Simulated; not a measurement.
# Rb2Sb2Al2O7, r2SCAN: a self-consistent calculation at fixed positions

Program: an electronic-structure code (development build), plane waves with its own PAW datasets. The cell is a known structure type with other elements put in, at an estimated volume, with no exact symmetry. It was generated, and needn't be a real material.

## Input

Lengths are in Å, energies in eV and positions fractional. Keys for the starting density, mixing and convergence are left out.

```yaml
crystal:
  lattice:
    - [5.73460928, -0.04041737, 0.02097673]
    - [-2.90230772, 4.96976654, -0.00823131]
    - [0.02996141, 0.00372227, 8.29450595]
  atoms:
    - { symbol: Rb, position: [0.338581, 0.667005, 0.58554] }
    - { symbol: Rb, position: [0.694653, 0.342152, 0.430757] }
    - { symbol: Sb, position: [0.334105, 0.642438, 0.148281] }
    - { symbol: Sb, position: [0.655298, 0.27964, 0.84337] }
    - { symbol: Al, position: [0.988908, 0.995333, 0.210603] }
    - { symbol: Al, position: [0.99815, 0.981998, 0.783215] }
    - { symbol: O, position: [0.181486, 0.833652, 0.306501] }
    - { symbol: O, position: [0.162545, 0.318331, 0.305764] }
    - { symbol: O, position: [0.655238, 0.841832, 0.300412] }
    - { symbol: O, position: [0.816915, 0.157644, 0.718849] }
    - { symbol: O, position: [0.363331, 0.184553, 0.683312] }
    - { symbol: O, position: [0.823832, 0.647697, 0.73901] }
    - { symbol: O, position: [0.0124, 0.016663, 0.991028] }
kpoints:
  mp_grid: { grid: [4, 4, 2], shift: [0.5, 0.0, 0.5] }
magnetization:
  spin_polarized: false
scf:
  occupations: { method: fermi_dirac }
  lower_state_search: "off"
hamiltonian:
  pseudopotentials: { kind: paw }
  xc: r2scan
basis:
  ecutwfc: 500
```

## Result

- Free energy: -24624.7244 eV per cell, -1894.2096 eV per atom (its zero depends on the PAW datasets)
- Energy extrapolated to zero smearing: -24624.7244 eV per cell
- Valence electrons: 96
- k-points at the start of the run: 16
- Spin: not polarised

Electrons near each atom are the smooth valence density's integral over a sphere (radii in Å: Rb 1.40, Sb 1.40, Al 1.40, O 0.95). The spheres may overlap, only waves up to 11 Å⁻¹ are summed, and the values aren't ionic charges.

| Atom | Electrons |
|---|---|
| Rb 1 | 7.50 |
| Rb 2 | 7.51 |
| Sb 3 | 13.08 |
| Sb 4 | 13.83 |
| Al 5 | 3.61 |
| Al 6 | 3.95 |
| O 7 | 5.65 |
| O 8 | 5.74 |
| O 9 | 5.74 |
| O 10 | 5.94 |
| O 11 | 5.73 |
| O 12 | 5.82 |
| O 13 | 5.80 |

Long-wave Fourier components of the smooth valence density, as the integral over the cell of the density times exp(-iG·r), in electrons:

| h k l | d, Å | Re | Im |
|---|---|---|---|
| 0 0 1 | 8.294 | -1.26 | 1.82 |
| 1 -1 0 | 4.992 | -7.10 | 3.05 |
| 0 1 0 | 4.949 | -2.40 | -3.48 |
| 1 0 0 | 4.931 | -6.47 | 0.47 |
| 1 -1 1 | 4.288 | 23.4 | -1.42 |
| 1 -1 -1 | 4.266 | -15.9 | 4.75 |
| 0 1 1 | 4.252 | 23.4 | 2.21 |
| 1 0 1 | 4.252 | -16.9 | -1.14 |
| 0 1 -1 | 4.248 | -15.7 | -2.45 |
| 1 0 -1 | 4.226 | 24.3 | 2.21 |
| 0 0 2 | 4.147 | -23.2 | 2.92 |
| 1 -1 2 | 3.199 | 17.6 | -2.80 |
| 1 0 2 | 3.185 | -16.9 | 0.94 |
| 1 -1 -2 | 3.181 | -13.9 | 1.85 |

This state isn't known to be the ground state.
